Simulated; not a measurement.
# CrKP2S7, a composed functional: a self-consistent calculation at fixed positions

Program: an electronic-structure code (development build), plane waves with its own PAW datasets. The cell matches entry 1526724 of the Crystallography Open Database, at 0.975 times its volume per atom.

## Input

Lengths are in Å, energies in eV and positions fractional. Keys for the starting density, mixing and convergence are left out.

```yaml
crystal:
  lattice:
    - [4.2214823, 4.75208037, 0.0]
    - [4.2214823, -4.75208037, 0.0]
    - [0.86807471, 0.0, -6.19159661]
  atoms:
    - { symbol: Cr, position: [0.5, 0.5, 0.0] }
    - { symbol: K, position: [0.0962, 0.9038, 0.5] }
    - { symbol: P, position: [0.0484, 0.3548, 0.9204] }
    - { symbol: P, position: [0.6452, 0.9516, 0.0796] }
    - { symbol: S, position: [0.8191, 0.4725, 0.769] }
    - { symbol: S, position: [0.5275, 0.1809, 0.231] }
    - { symbol: S, position: [0.5124, 0.8556, 0.8219] }
    - { symbol: S, position: [0.1444, 0.4876, 0.1781] }
    - { symbol: S, position: [0.3128, 0.3676, 0.7164] }
    - { symbol: S, position: [0.6324, 0.6872, 0.2836] }
    - { symbol: S, position: [0.9772, 0.0228, 0.0] }
kpoints:
  mp_grid: { grid: [3, 3, 3], shift: [0.0, 0.0, 0.0] }
magnetization:
  spin_polarized: false
scf:
  occupations: { method: tetrahedron }
  lower_state_search: "off"
hamiltonian:
  pseudopotentials: { kind: paw }
  xc:
    exchange: { pbe: { weight: 1.0, kappa: 0.974, mu: 0.1464 } }
    correlation: lda
total_charge: 2
basis:
  ecutwfc: 420
```

## Result

- Free energy: -12781.9129 eV per cell, -1161.9921 eV per atom (its zero depends on the PAW datasets)
- Valence electrons: 73
- k-points at the start of the run: 10
- Spin: not polarised

Electrons near each atom are the smooth valence density's integral over a sphere (radii in Å: Cr 1.40, K 1.40, P 1.39, S 1.32). The spheres may overlap, only waves up to 11 Å⁻¹ are summed, and the values aren't ionic charges.

| Atom | Electrons |
|---|---|
| Cr 1 | 13.32 |
| K 2 | 7.78 |
| P 3 | 5.69 |
| P 4 | 5.69 |
| S 5 | 5.41 |
| S 6 | 5.41 |
| S 7 | 5.38 |
| S 8 | 5.38 |
| S 9 | 5.38 |
| S 10 | 5.38 |
| S 11 | 5.47 |

Long-wave Fourier components of the smooth valence density, as its integral over the cell times exp(-iG·r), in electrons:

| h k l | d, Å | Re | Im |
|---|---|---|---|
| 0 1 0 | 6.278 | -9.92 | 0.79 |
| 1 0 0 | 6.278 | -9.92 | -0.79 |
| 0 0 1 | 6.192 | 19.8 | 0.00 |
| 1 -1 0 | 4.752 | 14.2 | 3.71 |
| 0 1 1 | 4.658 | -9.99 | -8.36 |
| 1 0 1 | 4.658 | -9.99 | 8.36 |
| 1 0 -1 | 4.195 | -13.6 | 1.75 |
| 0 1 -1 | 4.195 | -13.6 | -1.75 |
| 1 1 0 | 4.181 | 6.10 | 0.00 |
| 1 -1 1 | 3.770 | 6.82 | 12.0 |
| 1 -1 -1 | 3.770 | 6.82 | 12.0 |
| 1 1 1 | 3.712 | 9.23 | 0.00 |
| 1 1 -1 | 3.261 | -2.19 | 0.00 |
| 0 2 0 | 3.139 | 15.7 | 9.60 |

This state isn't known to be the ground state.
